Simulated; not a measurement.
# Yb4Cd2Sb4, a composed functional: a self-consistent calculation at fixed positions

Program: an electronic-structure code (development build), plane waves with its own PAW datasets. The cell is a slab in vacuum. It was generated, and needn't be a real material.

## Input

Lengths are in Å, energies in eV and positions fractional. Keys for the starting density, mixing and convergence are left out.

```yaml
crystal:
  lattice:
    - [7.558018, 0.0, 0.0]
    - [-0.251994, -9.069652, 0.0]
    - [0.0, 0.0, 14.264617]
  atoms:
    - { symbol: Yb, position: [0.466457, 0.497826, 0.21542] }
    - { symbol: Yb, position: [0.960654, 0.641354, 0.029546] }
    - { symbol: Yb, position: [0.779121, 0.175665, 0.264218] }
    - { symbol: Yb, position: [0.251309, 0.088307, 0.313058] }
    - { symbol: Cd, position: [0.600135, 0.846749, 0.149655] }
    - { symbol: Cd, position: [0.074733, 0.234819, 0.104702] }
    - { symbol: Sb, position: [0.995492, 0.955008, 0.152265] }
    - { symbol: Sb, position: [0.459251, 0.1875, 0.12597] }
    - { symbol: Sb, position: [0.992921, 0.471939, 0.206893] }
    - { symbol: Sb, position: [0.462259, 0.629557, 0.011425] }
kpoints:
  mp_grid: { grid: [3, 2, 1], shift: [0.0, 0.5, 0.0] }
magnetization:
  spin_polarized: false
scf:
  occupations: { method: fermi_dirac }
  lower_state_search: standard
hamiltonian:
  pseudopotentials: { kind: paw }
  xc: { exchange: r2scan, correlation: pbe }
basis:
  ecutwfc: 500
```

## Result

- Free energy: -97743.7254 eV per cell, -9774.3725 eV per atom (its zero depends on the PAW datasets)
- Energy extrapolated to zero smearing: -97743.5144 eV per cell
- Valence electrons: 196
- k-points at the start of the run: 3
- Spin: not polarised

Electrons near each atom are the smooth valence density's integral over a sphere (radii in Å: Yb 1.40, Cd 1.40, Sb 1.40). The spheres may overlap, only waves up to 11 Å⁻¹ are summed, and the values aren't ionic charges.

| Atom | Electrons |
|---|---|
| Yb 1 | 21.92 |
| Yb 2 | 21.89 |
| Yb 3 | 21.98 |
| Yb 4 | 21.94 |
| Cd 5 | 18.58 |
| Cd 6 | 18.78 |
| Sb 7 | 13.16 |
| Sb 8 | 13.10 |
| Sb 9 | 13.15 |
| Sb 10 | 12.99 |

Long-wave Fourier components of the smooth valence density, as its integral over the cell times exp(-iG·r), in electrons:

| h k l | d, Å | Re | Im |
|---|---|---|---|
| 0 0 1 | 14.265 | 81.5 | -138 |
| 0 1 0 | 9.070 | 0.53 | -19.5 |
| 0 1 1 | 7.654 | -54.7 | 6.54 |
| 0 1 -1 | 7.654 | 13.5 | 33.5 |
| 1 0 0 | 7.555 | 5.78 | -2.69 |
| 0 0 2 | 7.132 | -40.6 | -68.8 |
| 1 0 1 | 6.676 | 8.53 | 6.34 |
| 1 0 -1 | 6.676 | 9.09 | 4.27 |
| 1 -1 0 | 5.886 | 20.1 | 9.33 |
| 1 1 0 | 5.727 | -7.77 | -12.4 |
| 0 1 2 | 5.606 | -14.4 | 51.1 |
| 0 1 -2 | 5.606 | -25.4 | 34.7 |
| 1 -1 1 | 5.441 | 19.9 | -3.90 |
| 1 -1 -1 | 5.441 | -0.96 | 25.6 |

This state isn't known to be the ground state.
